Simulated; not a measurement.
# K4Cl4O8, r2SCAN: a self-consistent calculation at fixed positions

Program: an electronic-structure code (development build), plane waves with its own PAW datasets. The cell is a slab in vacuum. It was generated, and needn't be a real material.

## Input

Lengths are in Å, energies in eV and positions fractional. Keys for the starting density, mixing and convergence are left out.

```yaml
crystal:
  lattice:
    - [9.798291, 0.0, 0.0]
    - [0.095013, 7.266201, 0.0]
    - [0.0, 0.0, 20.4969881]
  atoms:
    - { symbol: K, position: [0.204282, 0.005095, 0.45301022] }
    - { symbol: K, position: [0.62034, 0.999007, 0.54723922] }
    - { symbol: K, position: [0.207784, 0.498769, 0.451773] }
    - { symbol: K, position: [0.618428, 0.506381, 0.54571629] }
    - { symbol: Cl, position: [0.904131, 0.756091, 0.49118971] }
    - { symbol: Cl, position: [0.318131, 0.759043, 0.58530493] }
    - { symbol: Cl, position: [0.508228, 0.245257, 0.41469507] }
    - { symbol: Cl, position: [0.921456, 0.255365, 0.50853334] }
    - { symbol: O, position: [0.753139, 0.754075, 0.46967178] }
    - { symbol: O, position: [0.160904, 0.754033, 0.56308805] }
    - { symbol: O, position: [0.663562, 0.252244, 0.43537276] }
    - { symbol: O, position: [0.071366, 0.251753, 0.52995686] }
    - { symbol: O, position: [0.420666, 0.251178, 0.47047326] }
    - { symbol: O, position: [0.833238, 0.257622, 0.56901972] }
    - { symbol: O, position: [0.995598, 0.752009, 0.42898347] }
    - { symbol: O, position: [0.406632, 0.74969, 0.52624519] }
kpoints:
  mp_grid: { grid: [2, 3, 1], shift: [0.5, 0.0, 0.0] }
magnetization:
  spin_polarized: false
scf:
  occupations: { method: cold, width: 0.0838 }
  lower_state_search: "off"
hamiltonian:
  pseudopotentials: { kind: paw }
  xc: r2scan
efield:
  axis: 3
  dipole_correction: true
  amplitude: -0.22
basis:
  ecutwfc: 500
```

## Result

- Free energy: -15039.9967 eV per cell, -939.9998 eV per atom (its zero depends on the PAW datasets)
- Energy extrapolated to zero smearing: -15039.9967 eV per cell
- Valence electrons: 112
- k-points at the start of the run: 3
- Spin: not polarised

Electrons near each atom are the smooth valence density's integral over a sphere (radii in Å: K 1.40, Cl 1.28, O 0.95). The spheres may overlap, only waves up to 11 Å⁻¹ are summed, and the values aren't ionic charges.

| Atom | Electrons |
|---|---|
| K 1 | 7.82 |
| K 2 | 7.82 |
| K 3 | 7.82 |
| K 4 | 7.82 |
| Cl 5 | 7.53 |
| Cl 6 | 7.61 |
| Cl 7 | 7.98 |
| Cl 8 | 7.75 |
| O 9 | 5.81 |
| O 10 | 5.69 |
| O 11 | 5.74 |
| O 12 | 5.84 |
| O 13 | 6.04 |
| O 14 | 5.87 |
| O 15 | 5.79 |
| O 16 | 5.92 |

Long-wave Fourier components of the smooth valence density, as the integral over the cell of the density times exp(-iG·r), in electrons:

| h k l | d, Å | Re | Im |
|---|---|---|---|
| 0 0 1 | 20.497 | -105 | -0.34 |
| 0 0 2 | 10.248 | 84.9 | 0.58 |
| 1 0 0 | 9.797 | -0.99 | -0.59 |
| 1 0 1 | 8.839 | -0.50 | -0.21 |
| 1 0 -1 | 8.839 | 1.06 | 0.48 |
| 0 1 0 | 7.266 | 0.43 | 0.03 |
| 1 0 2 | 7.082 | 3.53 | 2.00 |
| 1 0 -2 | 7.082 | -0.58 | 0.03 |
| 0 1 1 | 6.849 | -5.29 | 0.05 |
| 0 1 -1 | 6.849 | 4.56 | -0.12 |
| 0 0 3 | 6.832 | -57.7 | -0.63 |
| 0 1 2 | 5.928 | 8.21 | -0.07 |
| 0 1 -2 | 5.928 | -7.82 | 0.19 |
| 1 1 0 | 5.873 | 11.1 | 6.35 |

This state isn't known to be the ground state.
